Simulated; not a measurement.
# Ca2Sn2Si2O10, r2SCAN: a self-consistent calculation at fixed positions

Program: an electronic-structure code (development build), plane waves with its own PAW datasets. The cell is strained, with displaced atoms. It was generated, and needn't be a real material.

## Input

Lengths are in Å, energies in eV and positions fractional. Keys for the starting density, mixing and convergence are left out.

```yaml
crystal:
  lattice:
    - [-7.422088, 0.179382, -0.148978]
    - [-1.194877, -4.373705, 2.923259]
    - [-1.417777, 4.639659, 3.21333]
  atoms:
    - { symbol: Ca, position: [0.76403, 0.847593, 0.159394] }
    - { symbol: Ca, position: [0.254108, 0.151182, 0.809555] }
    - { symbol: Sn, position: [0.512134, 0.508423, 0.493101] }
    - { symbol: Sn, position: [0.996625, 0.483459, 0.519687] }
    - { symbol: Si, position: [0.264965, 0.829444, 0.219454] }
    - { symbol: Si, position: [0.760482, 0.191701, 0.850263] }
    - { symbol: O, position: [0.266092, 0.403323, 0.565604] }
    - { symbol: O, position: [0.726173, 0.602536, 0.430857] }
    - { symbol: O, position: [0.097771, 0.086956, 0.240012] }
    - { symbol: O, position: [0.432043, 0.751485, 0.90001] }
    - { symbol: O, position: [0.911939, 0.879866, 0.761106] }
    - { symbol: O, position: [0.57804, 0.225542, 0.129046] }
    - { symbol: O, position: [0.626629, 0.195926, 0.610376] }
    - { symbol: O, position: [0.885536, 0.404794, 0.810081] }
    - { symbol: O, position: [0.370511, 0.857512, 0.393959] }
    - { symbol: O, position: [0.10918, 0.600685, 0.143856] }
kpoints:
  mp_grid: { grid: [3, 4, 4], shift: [0.5, 0.0, 0.5] }
magnetization:
  spin_polarized: false
scf:
  occupations: { method: fermi_dirac }
  lower_state_search: "off"
hamiltonian:
  pseudopotentials: { kind: paw }
  xc: r2scan
basis:
  ecutwfc: 500
```

## Result

- Free energy: -22696.2844 eV per cell, -1418.5178 eV per atom (its zero depends on the PAW datasets)
- Energy extrapolated to zero smearing: -22696.2844 eV per cell
- Valence electrons: 116
- k-points at the start of the run: 24
- Spin: not polarised

Electrons near each atom are the smooth valence density's integral over a sphere (radii in Å: Ca 1.40, Sn 1.40, Si 1.40, O 0.95). The spheres may overlap, only waves up to 11 Å⁻¹ are summed, and the values aren't ionic charges.

| Atom | Electrons |
|---|---|
| Ca 1 | 8.48 |
| Ca 2 | 8.46 |
| Sn 3 | 13.05 |
| Sn 4 | 12.54 |
| Si 5 | 6.89 |
| Si 6 | 5.56 |
| O 7 | 5.78 |
| O 8 | 5.89 |
| O 9 | 5.85 |
| O 10 | 5.72 |
| O 11 | 5.85 |
| O 12 | 5.77 |
| O 13 | 5.72 |
| O 14 | 5.95 |
| O 15 | 6.03 |
| O 16 | 5.65 |

Long-wave Fourier components of the smooth valence density, as the integral over the cell of the density times exp(-iG·r), in electrons:

| h k l | d, Å | Re | Im |
|---|---|---|---|
| 1 0 0 | 6.886 | -0.99 | 1.14 |
| 0 0 1 | 5.256 | -17.5 | 1.17 |
| 1 0 1 | 5.053 | 5.07 | 2.78 |
| 0 1 0 | 4.942 | -14.0 | -0.13 |
| 1 1 0 | 4.703 | -5.44 | -2.58 |
| 0 1 -1 | 4.495 | 11.7 | 6.72 |
| 1 -1 1 | 3.800 | -3.68 | 0.79 |
| 1 1 -1 | 3.730 | -0.99 | 6.92 |
| 1 0 -1 | 3.642 | 4.19 | -2.06 |
| 1 -1 0 | 3.561 | 0.37 | -2.57 |
| 2 0 1 | 3.444 | -26.0 | 1.97 |
| 2 0 0 | 3.443 | 4.21 | -0.26 |
| 1 1 1 | 3.316 | 1.39 | 2.26 |
| 2 1 0 | 3.303 | -30.3 | 3.09 |

This state isn't known to be the ground state.
